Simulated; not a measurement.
# Zr2Ti2As2, PBE: a self-consistent calculation at fixed positions

Program: an electronic-structure code (development build), plane waves with its own PAW datasets. The cell is strained, with displaced atoms. It was generated, and needn't be a real material.

## Input

Lengths are in Å, energies in eV and positions fractional. Keys for the starting density, mixing and convergence are left out.

```yaml
crystal:
  lattice:
    - [-0.081204, 3.856544, -0.107662]
    - [3.828374, -0.081204, -0.042621]
    - [1.956753, 2.097753, -7.489387]
  atoms:
    - { symbol: Zr, position: [0.337812, 0.340532, 0.345396] }
    - { symbol: Zr, position: [0.675914, 0.77325, 0.59355] }
    - { symbol: Ti, position: [0.490306, 0.033223, 0.989576] }
    - { symbol: Ti, position: [0.905121, 0.572024, 0.965072] }
    - { symbol: As, position: [0.191038, 0.091468, 0.70896] }
    - { symbol: As, position: [0.822246, 0.911873, 0.268358] }
kpoints:
  mp_grid: { grid: [5, 5, 3], shift: [0.5, 0.0, 0.5] }
magnetization:
  spin_polarized: false
scf:
  occupations: { method: fermi_dirac }
  lower_state_search: "off"
hamiltonian:
  pseudopotentials: { kind: paw }
  xc: pbe
basis:
  ecutwfc: 420
```

## Result

- Free energy: -23082.1654 eV per cell, -3847.0276 eV per atom (its zero depends on the PAW datasets)
- Energy extrapolated to zero smearing: -23082.0782 eV per cell
- Valence electrons: 78
- k-points at the start of the run: 38
- Spin: not polarised

Electrons near each atom are the smooth valence density's integral over a sphere (radii in Å: Zr 1.40, Ti 1.40, As 1.40). The spheres may overlap, only waves up to 11 Å⁻¹ are summed, and the values aren't ionic charges.

| Atom | Electrons |
|---|---|
| Zr 1 | 10.20 |
| Zr 2 | 10.34 |
| Ti 3 | 11.03 |
| Ti 4 | 11.11 |
| As 5 | 14.55 |
| As 6 | 14.54 |

Long-wave Fourier components of the smooth valence density, as its integral over the cell times exp(-iG·r), in electrons:

| h k l | d, Å | Re | Im |
|---|---|---|---|
| 0 0 1 | 7.404 | 1.73 | -0.12 |
| 1 0 1 | 3.778 | 12.3 | 5.15 |
| 0 1 1 | 3.725 | 0.49 | 2.62 |
| 0 0 2 | 3.702 | -4.57 | 1.79 |
| 0 1 0 | 3.682 | 17.0 | 2.88 |
| 1 0 0 | 3.675 | 0.35 | 4.20 |
| 1 0 2 | 3.123 | -8.05 | 7.22 |
| 0 1 2 | 3.059 | -8.13 | -2.80 |
| 0 1 -1 | 2.989 | -4.00 | -1.44 |
| 1 0 -1 | 2.955 | -9.07 | 2.24 |
| 1 -1 0 | 2.774 | 15.7 | -5.05 |
| 1 1 1 | 2.656 | 15.8 | -3.50 |
| 1 -1 1 | 2.618 | -8.48 | -12.4 |
| 1 -1 -1 | 2.578 | -27.7 | -5.24 |

This state isn't known to be the ground state.
